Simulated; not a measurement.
# Ni2Se2, PBE +U: a self-consistent calculation at fixed positions

Program: an electronic-structure code (development build), plane waves with its own PAW datasets. The cell is a known structure type with other elements put in, at an estimated volume. It was generated, and needn't be a real material.

## Input

Lengths are in Å, energies in eV and positions fractional. Keys for the starting density, mixing and convergence are left out.

```yaml
crystal:
  lattice:
    - [1.81390942, 3.14177816, 0.0]
    - [-1.81390942, 3.14177816, 0.0]
    - [0.0, 0.0, 5.64439777]
  atoms:
    - { symbol: Ni, position: [0.0, 0.0, 0.0] }
    - { symbol: Ni, position: [0.0, 0.0, 0.5] }
    - { symbol: Se, position: [0.33333, 0.33334, 0.25] }
    - { symbol: Se, position: [0.66666, 0.66667, 0.75] }
kpoints:
  mp_grid: { grid: [6, 6, 3], shift: [0.0, 0.0, 0.5] }
magnetization:
  spin_polarized: true
scf:
  occupations: { method: gaussian, width: 0.0144 }
hamiltonian:
  pseudopotentials: { kind: paw }
  xc: pbe
  hubbard:
    projectors: all-electron-ortho-atomic
    sites:
      - { species: Ni, l: d, u_eff: 3.42 }
      - { species: Se, l: p, u_eff: 0.0 }
    v: [{ species: [Ni, Se], l: [d, p], v: 0.46, r_cut: 3.031 }]
basis:
  ecutwfc: 420
```

## Result

- Free energy: -22616.1476 eV per cell, -5654.0369 eV per atom (its zero depends on the PAW datasets)
- Energy extrapolated to zero smearing: -22616.1476 eV per cell
- Valence electrons: 68
- k-points at the start of the run: 56 (the crystal's symmetry wasn't imposed)
- Spin: collinear
- Total spin moment of the cell: about 0.0 μB

Electrons near each atom are the smooth valence density's integral over a sphere (radii in Å: Ni 1.38, Se 1.40). The spheres may overlap, only waves up to 11 Å⁻¹ are summed, and the values aren't ionic charges. The spin moments are the program's own, from other spheres that don't overlap.

| Atom | Electrons | Spin moment, μB |
|---|---|---|
| Ni 1 | 17.57 | 1.10 |
| Ni 2 | 17.57 | -1.10 |
| Se 3 | 15.17 | 0.00 |
| Se 4 | 15.17 | 0.00 |

Long-wave Fourier components of the smooth valence density, as its integral over the cell times exp(-iG·r), in electrons:

| h k l | d, Å | Re | Im |
|---|---|---|---|
| 0 1 0 | 3.142 | 16.5 | 0.00 |
| 1 0 0 | 3.142 | 16.5 | 0.00 |
| 1 1 0 | 3.142 | 16.5 | 0.00 |
| 0 0 2 | 2.822 | 5.48 | 0.00 |
| 0 1 1 | 2.745 | -17.7 | 0.00 |
| 0 1 -1 | 2.745 | 17.7 | 0.00 |
| 1 0 1 | 2.745 | -17.7 | 0.00 |
| 1 0 -1 | 2.745 | 17.7 | 0.00 |
| 1 1 1 | 2.745 | 17.7 | 0.00 |
| 1 1 -1 | 2.745 | -17.7 | 0.00 |
| 0 1 2 | 2.099 | 29.9 | 0.00 |
| 0 1 -2 | 2.099 | 29.9 | 0.00 |
| 1 0 2 | 2.099 | 29.9 | 0.00 |
| 1 0 -2 | 2.099 | 29.9 | 0.00 |

This state isn't known to be the ground state.
